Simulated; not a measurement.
# F6NaBeTlRh, a composed functional: a self-consistent calculation at fixed positions

Program: an electronic-structure code (development build), plane waves with its own PAW datasets. The cell is a crystal's, with a point defect. It was generated, and needn't be a real material.

## Input

Lengths are in Å, energies in eV and positions fractional. Keys for the starting density, mixing and convergence are left out.

```yaml
crystal:
  lattice:
    - [-0.02686, 4.207858, 4.210651]
    - [4.068229, 0.110293, 4.073498]
    - [4.09941, 4.101886, 0.079112]
  atoms:
    - { symbol: F, position: [0.767928, 0.262304, 0.236072] }
    - { symbol: F, position: [0.255428, 0.754021, 0.217565] }
    - { symbol: F, position: [0.23412, 0.75837, 0.760172] }
    - { symbol: F, position: [0.764191, 0.228109, 0.775936] }
    - { symbol: F, position: [0.211819, 0.270296, 0.774856] }
    - { symbol: F, position: [0.762712, 0.778627, 0.237174] }
    - { symbol: Na, position: [0.506635, 0.512782, 0.479834] }
    - { symbol: Be, position: [0.207747, 0.261664, 0.255513] }
    - { symbol: Tl, position: [0.758279, 0.761605, 0.746589] }
    - { symbol: Rh, position: [0.0231, 0.982587, 0.985597] }
kpoints:
  mp_grid: { grid: [4, 4, 4], shift: [0.5, 0.5, 0.5] }
magnetization:
  spin_polarized: false
scf:
  occupations: { method: fermi_dirac }
  lower_state_search: "off"
hamiltonian:
  pseudopotentials: { kind: paw }
  xc: { exchange: r2scan, correlation: pbe }
basis:
  ecutwfc: 500
```

## Result

- Free energy: -24310.8911 eV per cell, -2431.0891 eV per atom (its zero depends on the PAW datasets)
- Energy extrapolated to zero smearing: -24310.8465 eV per cell
- Valence electrons: 83
- k-points at the start of the run: 32
- Spin: not polarised

Electrons near each atom are the smooth valence density's integral over a sphere (radii in Å: F 0.96, Na 1.40, Be 1.31, Tl 1.40, Rh 1.40). The spheres may overlap, only waves up to 11 Å⁻¹ are summed, and the values aren't ionic charges.

| Atom | Electrons |
|---|---|
| F 1 | 6.72 |
| F 2 | 6.78 |
| F 3 | 6.80 |
| F 4 | 6.76 |
| F 5 | 6.75 |
| F 6 | 6.77 |
| Na 7 | 8.75 |
| Be 8 | 0.80 |
| Tl 9 | 11.15 |
| Rh 10 | 16.97 |

Long-wave Fourier components of the smooth valence density, as its integral over the cell times exp(-iG·r), in electrons:

| h k l | d, Å | Re | Im |
|---|---|---|---|
| 1 0 0 | 4.837 | 10.3 | 7.51 |
| 1 1 1 | 4.795 | 6.78 | -8.28 |
| 0 0 1 | 4.673 | 10.4 | 9.05 |
| 0 1 0 | 4.626 | 7.62 | 10.8 |
| 1 1 0 | 4.098 | 23.1 | -0.41 |
| 0 1 1 | 4.097 | 22.4 | 2.69 |
| 1 0 1 | 4.095 | 23.2 | 1.16 |
| 2 1 1 | 2.976 | 13.4 | -2.06 |
| 1 0 -1 | 2.918 | 13.1 | -5.86 |
| 1 1 2 | 2.899 | 13.2 | 0.38 |
| 1 -1 0 | 2.894 | 12.4 | 0.98 |
| 1 2 1 | 2.877 | 13.1 | 4.94 |
| 0 1 -1 | 2.823 | 12.9 | -1.73 |
| 2 1 0 | 2.517 | 0.32 | -6.26 |

This state isn't known to be the ground state.
